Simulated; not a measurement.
# S2CuAl, CAM-B3LYP: a self-consistent calculation at fixed positions

Program: an electronic-structure code (development build), plane waves with its own PAW datasets. The cell is a known structure type with other elements put in, then strained and with its atoms displaced. It was generated, and needn't be a real material.

## Input

Lengths are in Å, energies in eV and positions fractional. Keys for the starting density, mixing and convergence are left out.

```yaml
crystal:
  lattice:
    - [1.658101, 2.889539, -0.007856]
    - [-1.766383, 2.952055, 0.001128]
    - [0.020023, -1.954144, 6.102165]
  atoms:
    - { symbol: S, position: [0.741998, 0.771307, 0.217799] }
    - { symbol: S, position: [0.260492, 0.237098, 0.760086] }
    - { symbol: Cu, position: [0.798959, 0.865795, 0.556485], spin: 1.0 }
    - { symbol: Al, position: [0.967791, 0.98985, 0.997054] }
kpoints:
  mp_grid: { grid: [4, 4, 2], shift: [0, 0, 0] }
magnetization:
  spin_polarized: true
scf:
  occupations: { method: fermi_dirac }
hamiltonian:
  pseudopotentials: { kind: paw }
  xc: cam_b3lyp
basis:
  ecutwfc: 420
```

## Result

The hybrid ran on the mesh above. Its free energy and density were then corrected to a 6×6×3 mesh, by adding the change that a BLYP run showed between the two meshes.

- Free energy: -8991.0662 eV per cell, -2247.7665 eV per atom (its zero depends on the PAW datasets)
- Valence electrons: 34
- k-points at the start of the run: 20
- Spin: collinear, with every site's spin moment under 0.01 μB

Electrons near each atom are the smooth valence density's integral over a sphere (radii in Å: S 1.32, Cu 1.40, Al 1.40). The spheres may overlap, only waves up to 11 Å⁻¹ are summed, and the values aren't ionic charges.

| Atom | Electrons |
|---|---|
| S 1 | 5.73 |
| S 2 | 5.75 |
| Cu 3 | 19.03 |
| Al 4 | 2.46 |

Long-wave Fourier components of the smooth valence density, as the integral over the cell of the density times exp(-iG·r), in electrons:

| h k l | d, Å | Re | Im |
|---|---|---|---|
| 0 0 1 | 6.100 | -13.3 | 6.20 |
| 0 0 2 | 3.050 | 6.38 | -10.4 |
| 0 1 0 | 2.963 | 10.7 | 10.9 |
| 1 1 -1 | 2.884 | 10.6 | -8.83 |
| 1 0 0 | 2.868 | 4.37 | 13.7 |
| 0 1 -1 | 2.849 | -9.60 | -12.8 |
| 1 1 0 | 2.779 | -11.6 | 12.4 |
| 1 0 -1 | 2.775 | -3.67 | -13.6 |
| 0 1 1 | 2.513 | -7.95 | -6.09 |
| 1 1 -2 | 2.464 | -9.16 | 3.69 |
| 1 0 1 | 2.447 | -4.63 | -10.2 |
| 0 1 -2 | 2.317 | -0.96 | 13.0 |
| 1 0 -2 | 2.282 | -5.65 | 11.7 |
| 1 1 1 | 2.280 | 1.93 | -12.4 |

This state isn't known to be the ground state.
